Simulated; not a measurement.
# Ba2CuFO2, PBEsol with spin-orbit coupling: a self-consistent calculation at fixed positions

Program: an electronic-structure code (development build), plane waves with its own PAW datasets. The cell is a known structure type with other elements put in, then strained and with its atoms displaced. It was generated, and needn't be a real material.

## Input

Lengths are in Å, energies in eV and positions fractional. Keys for the starting density, mixing and convergence are left out.

```yaml
crystal:
  lattice:
    - [4.06977, -0.002176, 0.001097]
    - [-2.03677, 3.531581, 0.003081]
    - [-2.033, 1.187518, 9.316979]
  atoms:
    - { symbol: Ba, position: [0.748241, 0.279714, 0.242632] }
    - { symbol: Ba, position: [0.247973, 0.76468, 0.740585] }
    - { symbol: Cu, position: [0.475142, 0.482089, 0.500163], spin: 1, spin_axis: [-0.21155, 0.12357, 0.96952] }
    - { symbol: F, position: [0.978546, 0.95203, 0.994468] }
    - { symbol: O, position: [0.445444, 0.57027, 0.32352] }
    - { symbol: O, position: [0.52897, 0.420345, 0.685093] }
kpoints:
  mp_grid: { grid: [5, 5, 2], shift: [0.0, 0.5, 0.0] }
magnetization:
  noncollinear: true
  spin_orbit: true
scf:
  occupations: { method: gaussian, width: 0.0189 }
hamiltonian:
  pseudopotentials: { kind: paw_fr }
  xc: pbesol
basis:
  ecutwfc: 420
```

## Result

- Free energy: -20251.0703 eV per cell, -3375.1784 eV per atom (its zero depends on the PAW datasets)
- Energy extrapolated to zero smearing: -20251.0703 eV per cell
- Valence electrons: 58
- k-points at the start of the run: 50
- Spin: spinor wavefunctions, with every site's spin moment under 0.01 μB

Electrons near each atom are the smooth valence density's integral over a sphere (radii in Å: Ba 1.40, Cu 1.40, F 0.96, O 0.95). The spheres may overlap, only waves up to 11 Å⁻¹ are summed, and the values aren't ionic charges.

| Atom | Electrons |
|---|---|
| Ba 1 | 7.45 |
| Ba 2 | 7.53 |
| Cu 3 | 19.97 |
| F 4 | 6.61 |
| O 5 | 5.81 |
| O 6 | 5.78 |

Long-wave Fourier components of the smooth valence density, as its integral over the cell times exp(-iG·r), in electrons:

| h k l | d, Å | Re | Im |
|---|---|---|---|
| 0 0 1 | 9.316 | -16.5 | 0.43 |
| 0 0 2 | 4.658 | 4.03 | -0.48 |
| 0 1 0 | 3.502 | -18.9 | -0.15 |
| 1 -1 -1 | 3.500 | -18.2 | -2.55 |
| 1 0 0 | 3.497 | -18.9 | -2.39 |
| 0 1 1 | 3.425 | 20.0 | 4.42 |
| 1 -1 0 | 3.420 | 19.9 | -1.26 |
| 1 0 -1 | 3.416 | 18.7 | 4.02 |
| 1 -1 -2 | 3.150 | 28.2 | -0.29 |
| 1 0 1 | 3.149 | 29.4 | 3.85 |
| 0 1 -1 | 3.148 | 27.3 | 1.75 |
| 0 0 3 | 3.105 | 0.04 | -0.09 |
| 0 1 2 | 2.988 | -6.67 | 0.34 |
| 1 -1 1 | 2.982 | -6.50 | -1.34 |

This state isn't known to be the ground state.
